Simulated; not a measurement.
# Cl4Zn4P4, PBE: a self-consistent calculation at fixed positions

Program: an electronic-structure code (development build), plane waves with its own PAW datasets. The cell is disordered. It was generated, and needn't be a real material.

## Input

Lengths are in Å, energies in eV and positions fractional. Keys for the starting density, mixing and convergence are left out.

```yaml
crystal:
  lattice:
    - [7.407501, -0.328684, 1.22173]
    - [0.807096, 6.696109, -0.206156]
    - [0.61018, 1.360577, 5.477151]
  atoms:
    - { symbol: Cl, position: [0.050324, 0.861185, 0.884006] }
    - { symbol: Cl, position: [0.301204, 0.710729, 0.158054] }
    - { symbol: Cl, position: [0.056123, 0.399445, 0.303799] }
    - { symbol: Cl, position: [0.808519, 0.138803, 0.646187] }
    - { symbol: Zn, position: [0.752928, 0.118362, 0.169119] }
    - { symbol: Zn, position: [0.410068, 0.325168, 0.420487] }
    - { symbol: Zn, position: [0.045488, 0.399752, 0.808108] }
    - { symbol: Zn, position: [0.94095, 0.77585, 0.463686] }
    - { symbol: P, position: [0.68199, 0.755152, 0.00557] }
    - { symbol: P, position: [0.438877, 0.874785, 0.484306] }
    - { symbol: P, position: [0.50234, 0.50582, 0.799981] }
    - { symbol: P, position: [0.442367, 0.085601, 0.902815] }
kpoints:
  mp_grid: { grid: [3, 3, 4], shift: [0.5, 0.5, 0.0] }
magnetization:
  spin_polarized: false
scf:
  occupations: { method: methfessel_paxton, width: 0.0147 }
  lower_state_search: "off"
hamiltonian:
  pseudopotentials: { kind: paw }
  xc: pbe
basis:
  ecutwfc: 420
```

## Result

- Free energy: -20609.7840 eV per cell, -1717.4820 eV per atom (its zero depends on the PAW datasets)
- Energy extrapolated to zero smearing: -20609.7840 eV per cell
- Valence electrons: 96
- k-points at the start of the run: 19
- Spin: not polarised

Electrons near each atom are the smooth valence density's integral over a sphere (radii in Å: Cl 1.28, Zn 1.40, P 1.39). The spheres may overlap, only waves up to 11 Å⁻¹ are summed, and the values aren't ionic charges.

| Atom | Electrons |
|---|---|
| Cl 1 | 6.12 |
| Cl 2 | 6.11 |
| Cl 3 | 6.14 |
| Cl 4 | 6.14 |
| Zn 5 | 10.81 |
| Zn 6 | 10.81 |
| Zn 7 | 10.78 |
| Zn 8 | 10.75 |
| P 9 | 3.88 |
| P 10 | 3.86 |
| P 11 | 3.92 |
| P 12 | 3.88 |

Long-wave Fourier components of the smooth valence density, as its integral over the cell times exp(-iG·r), in electrons:

| h k l | d, Å | Re | Im |
|---|---|---|---|
| 1 0 0 | 7.271 | 10.3 | 2.69 |
| 0 1 0 | 6.580 | -0.20 | -5.60 |
| 0 0 1 | 5.369 | -4.60 | -3.55 |
| 1 0 1 | 4.931 | 1.61 | 9.87 |
| 1 1 0 | 4.914 | -0.10 | 22.9 |
| 1 -1 0 | 4.844 | -5.96 | 9.05 |
| 0 1 1 | 4.671 | 3.86 | -2.20 |
| 1 1 1 | 4.399 | 15.4 | -17.6 |
| 1 0 -1 | 3.890 | -1.54 | -6.18 |
| 0 1 -1 | 3.787 | 3.06 | 5.03 |
| 2 0 0 | 3.635 | 13.7 | 11.2 |
| 1 -1 1 | 3.609 | -9.98 | 12.7 |
| 1 -1 -1 | 3.584 | -12.6 | 9.51 |
| 2 0 1 | 3.422 | -2.56 | -3.86 |

This state isn't known to be the ground state.
